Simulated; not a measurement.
# NiC5O5, a composed functional: a self-consistent calculation at fixed positions

Program: an electronic-structure code (development build), plane waves with its own PAW datasets. The system is an isolated atom, molecule or cluster in a periodic box.

## Input

Lengths are in Å, energies in eV and positions fractional. Keys for the starting density, mixing and convergence are left out.

```yaml
crystal:
  lattice:
    - [14.713794, 0.0, 0.0]
    - [0.0, 13.87306, 0.0]
    - [0.0, 0.0, 13.777247]
  atoms:
    - { symbol: Ni, position: [0.522549002, 0.497230382, 0.498047977], spin: 2 }
    - { symbol: C, position: [0.622335149, 0.436753803, 0.582516339] }
    - { symbol: O, position: [0.683400657, 0.402097723, 0.62795613] }
    - { symbol: C, position: [0.554784373, 0.601435561, 0.398649116] }
    - { symbol: O, position: [0.573462972, 0.664214143, 0.350095747] }
    - { symbol: C, position: [0.392405358, 0.455910676, 0.517010842] }
    - { symbol: O, position: [0.316599343, 0.42467708, 0.526655483] }
    - { symbol: C, position: [0.509011743, 0.598964258, 0.607743049] }
    - { symbol: O, position: [0.497256296, 0.655843166, 0.661878943] }
    - { symbol: C, position: [0.544334782, 0.392318487, 0.397115574] }
    - { symbol: O, position: [0.552140456, 0.335785857, 0.338121057] }
kpoints:
  mp_grid: { grid: [1, 1, 1], shift: [0.0, 0.0, 0.0] }
magnetization:
  spin_polarized: true
scf:
  occupations: { method: fermi_dirac }
hamiltonian:
  pseudopotentials: { kind: paw }
  xc:
    exchange: { pbe: { weight: 1.0, kappa: 0.732, mu: 0.242 } }
    correlation: pbe
total_charge: -1
basis:
  ecutwfc: 420
```

## Result

- Free energy: -9942.9753 eV per cell, -903.9068 eV per atom (its zero depends on the PAW datasets)
- Energy extrapolated to zero smearing: -9942.8164 eV per cell
- Valence electrons: 69
- k-points at the start of the run: 1
- Spin: collinear
- Total spin moment of the cell: about -0.1 μB

Electrons near each atom are the smooth valence density's integral over a sphere (radii in Å: Ni 1.38, C 1.06, O 0.95). The spheres may overlap, only waves up to 11 Å⁻¹ are summed, and the values aren't ionic charges. The spin moments are the program's own, from other spheres that don't overlap.

| Atom | Electrons | Spin moment, μB |
|---|---|---|
| Ni 1 | 18.01 | -0.01 |
| C 2 | 4.52 | 0.00 |
| O 3 | 5.90 | 0.00 |
| C 4 | 4.84 | 0.00 |
| O 5 | 6.02 | 0.00 |
| C 6 | 4.48 | 0.00 |
| O 7 | 5.89 | 0.00 |
| C 8 | 5.03 | 0.00 |
| O 9 | 6.09 | 0.00 |
| C 10 | 4.84 | 0.00 |
| O 11 | 6.02 | 0.00 |

Long-wave Fourier components of the smooth valence density, as its integral over the cell times exp(-iG·r), in electrons:

| h k l | d, Å | Re | Im |
|---|---|---|---|
| 1 0 0 | 14.714 | -56.7 | 9.88 |
| 0 1 0 | 13.873 | -54.1 | -2.03 |
| 0 0 1 | 13.777 | -54.2 | 0.40 |
| 1 1 0 | 10.094 | 44.8 | -8.50 |
| 1 -1 0 | 10.094 | 44.1 | -4.50 |
| 1 0 1 | 10.057 | 45.6 | -2.94 |
| 1 0 -1 | 10.057 | 43.5 | -7.70 |
| 0 1 1 | 9.776 | 42.9 | 0.76 |
| 0 1 -1 | 9.776 | 47.0 | 5.56 |
| 1 1 1 | 8.142 | -31.7 | 6.18 |
| 1 1 -1 | 8.142 | -40.8 | 1.15 |
| 1 -1 1 | 8.142 | -41.3 | 0.24 |
| 1 -1 -1 | 8.142 | -33.6 | 6.13 |
| 2 0 0 | 7.357 | 32.7 | -17.4 |

This state isn't known to be the ground state.
